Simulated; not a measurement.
# Bi3La2Au2, PBE: a self-consistent calculation at fixed positions

Program: an electronic-structure code (development build), plane waves with its own PAW datasets. The cell is a crystal's, with a point defect. It was generated, and needn't be a real material.

## Input

Lengths are in Å, energies in eV and positions fractional. Keys for the starting density, mixing and convergence are left out.

```yaml
crystal:
  lattice:
    - [4.567488, 0.010346, 0.082854]
    - [0.010346, 4.550899, 0.038021]
    - [0.178073, 0.081717, 9.950718]
  atoms:
    - { symbol: Bi, position: [0.217463, 0.251328, 0.815199] }
    - { symbol: La, position: [0.74145, 0.720735, 0.760462] }
    - { symbol: La, position: [0.229387, 0.248245, 0.235714] }
    - { symbol: Bi, position: [0.737497, 0.267564, 0.509263] }
    - { symbol: Bi, position: [0.25394, 0.750692, 0.496355] }
    - { symbol: Au, position: [0.745928, 0.236061, 0.99826] }
    - { symbol: Au, position: [0.25255, 0.74948, 0.993645] }
kpoints:
  mp_grid: { grid: [4, 4, 2], shift: [0.0, 0.5, 0.0] }
magnetization:
  spin_polarized: false
scf:
  occupations: { method: fermi_dirac }
  lower_state_search: "off"
hamiltonian:
  pseudopotentials: { kind: paw }
  xc: pbe
basis:
  ecutwfc: 420
```

## Result

- Free energy: -75991.9645 eV per cell, -10855.9949 eV per atom (its zero depends on the PAW datasets)
- Energy extrapolated to zero smearing: -75991.8926 eV per cell
- Valence electrons: 105
- k-points at the start of the run: 16
- Spin: not polarised

Electrons near each atom are the smooth valence density's integral over a sphere (radii in Å: Bi 1.40, La 1.40, Au 1.40). The spheres may overlap, only waves up to 11 Å⁻¹ are summed, and the values aren't ionic charges.

| Atom | Electrons |
|---|---|
| Bi 1 | 13.01 |
| La 2 | 8.28 |
| La 3 | 8.11 |
| Bi 4 | 12.91 |
| Bi 5 | 12.91 |
| Au 6 | 17.82 |
| Au 7 | 17.81 |

Long-wave Fourier components of the smooth valence density, as its integral over the cell times exp(-iG·r), in electrons:

| h k l | d, Å | Re | Im |
|---|---|---|---|
| 0 0 1 | 9.945 | 15.4 | 14.3 |
| 0 0 2 | 4.972 | 32.5 | 8.84 |
| 1 0 0 | 4.565 | 0.95 | -10.7 |
| 0 1 0 | 4.550 | -1.17 | -10.9 |
| 1 0 1 | 4.207 | -1.95 | -3.35 |
| 0 1 1 | 4.164 | 0.08 | -5.67 |
| 0 1 -1 | 4.112 | 4.28 | -2.93 |
| 1 0 -1 | 4.093 | 4.44 | -4.86 |
| 1 0 2 | 3.425 | 4.14 | 7.14 |
| 0 1 2 | 3.385 | 3.91 | 6.19 |
| 0 1 -2 | 3.330 | -1.84 | 6.17 |
| 0 0 3 | 3.315 | -2.26 | -0.51 |
| 1 0 -2 | 3.304 | -9.95 | 4.49 |
| 1 1 0 | 3.229 | 24.8 | -2.66 |

This state isn't known to be the ground state.
